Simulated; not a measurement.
# Na4HgP2, a composed functional: a self-consistent calculation at fixed positions

Program: an electronic-structure code (development build), plane waves with its own PAW datasets. The cell is a known structure type with other elements put in, at an estimated volume, with no exact symmetry. It was generated, and needn't be a real material.

## Input

Lengths are in Å, energies in eV and positions fractional. Keys for the starting density, mixing and convergence are left out.

```yaml
crystal:
  lattice:
    - [4.92443282, 0.02744135, -0.0573681]
    - [-2.43845125, 4.30315922, -0.01441892]
    - [-0.11301036, -2.9622164, 8.4718414]
  atoms:
    - { symbol: Na, position: [0.219309, 0.420838, 0.595704] }
    - { symbol: Na, position: [0.717825, 0.52286, 0.384739] }
    - { symbol: Hg, position: [0.962094, 0.024832, 0.028604] }
    - { symbol: P, position: [0.076659, 0.190783, 0.301497] }
    - { symbol: P, position: [0.952492, 0.802176, 0.710202] }
    - { symbol: Na, position: [0.430182, 0.761555, 0.239612] }
    - { symbol: Na, position: [0.612308, 0.178157, 0.789553] }
kpoints:
  mp_grid: { grid: [4, 5, 2], shift: [0.0, 0.5, 0.0] }
magnetization:
  spin_polarized: false
scf:
  occupations: { method: cold, width: 0.0372 }
  lower_state_search: "off"
hamiltonian:
  pseudopotentials: { kind: paw }
  xc: { exchange: { pbe: 0.75, rpw86: 0.25 }, correlation: pbe }
basis:
  ecutwfc: 420
```

## Result

- Free energy: -21307.8799 eV per cell, -3043.9828 eV per atom (its zero depends on the PAW datasets)
- Energy extrapolated to zero smearing: -21307.8799 eV per cell
- Valence electrons: 66
- k-points at the start of the run: 22
- Spin: not polarised

Electrons near each atom are the smooth valence density's integral over a sphere (radii in Å: Na 1.40, Hg 1.40, P 1.39). The spheres may overlap, only waves up to 11 Å⁻¹ are summed, and the values aren't ionic charges.

| Atom | Electrons |
|---|---|
| Na 1 | 8.39 |
| Na 2 | 8.36 |
| Hg 3 | 18.65 |
| P 4 | 4.63 |
| P 5 | 4.30 |
| Na 6 | 8.34 |
| Na 7 | 8.29 |

Long-wave Fourier components of the smooth valence density, as its integral over the cell times exp(-iG·r), in electrons:

| h k l | d, Å | Re | Im |
|---|---|---|---|
| 0 0 1 | 8.440 | 5.05 | -4.21 |
| 0 1 -1 | 4.269 | 15.9 | -2.15 |
| 0 0 2 | 4.220 | -1.39 | -1.98 |
| 1 0 0 | 4.215 | 8.45 | 4.77 |
| 1 -1 0 | 4.205 | 12.8 | 9.09 |
| 1 0 -1 | 4.106 | 11.6 | 4.71 |
| 0 1 0 | 4.061 | 7.06 | -4.10 |
| 1 -1 1 | 4.023 | 13.0 | -1.51 |
| 0 1 -2 | 3.599 | 3.72 | -0.22 |
| 1 -1 -1 | 3.549 | 1.24 | 10.4 |
| 1 0 1 | 3.507 | 10.2 | 5.46 |
| 1 0 -2 | 3.326 | 33.4 | 9.36 |
| 0 1 1 | 3.253 | 34.4 | 0.07 |
| 1 -1 2 | 3.242 | 33.6 | -2.89 |

This state isn't known to be the ground state.
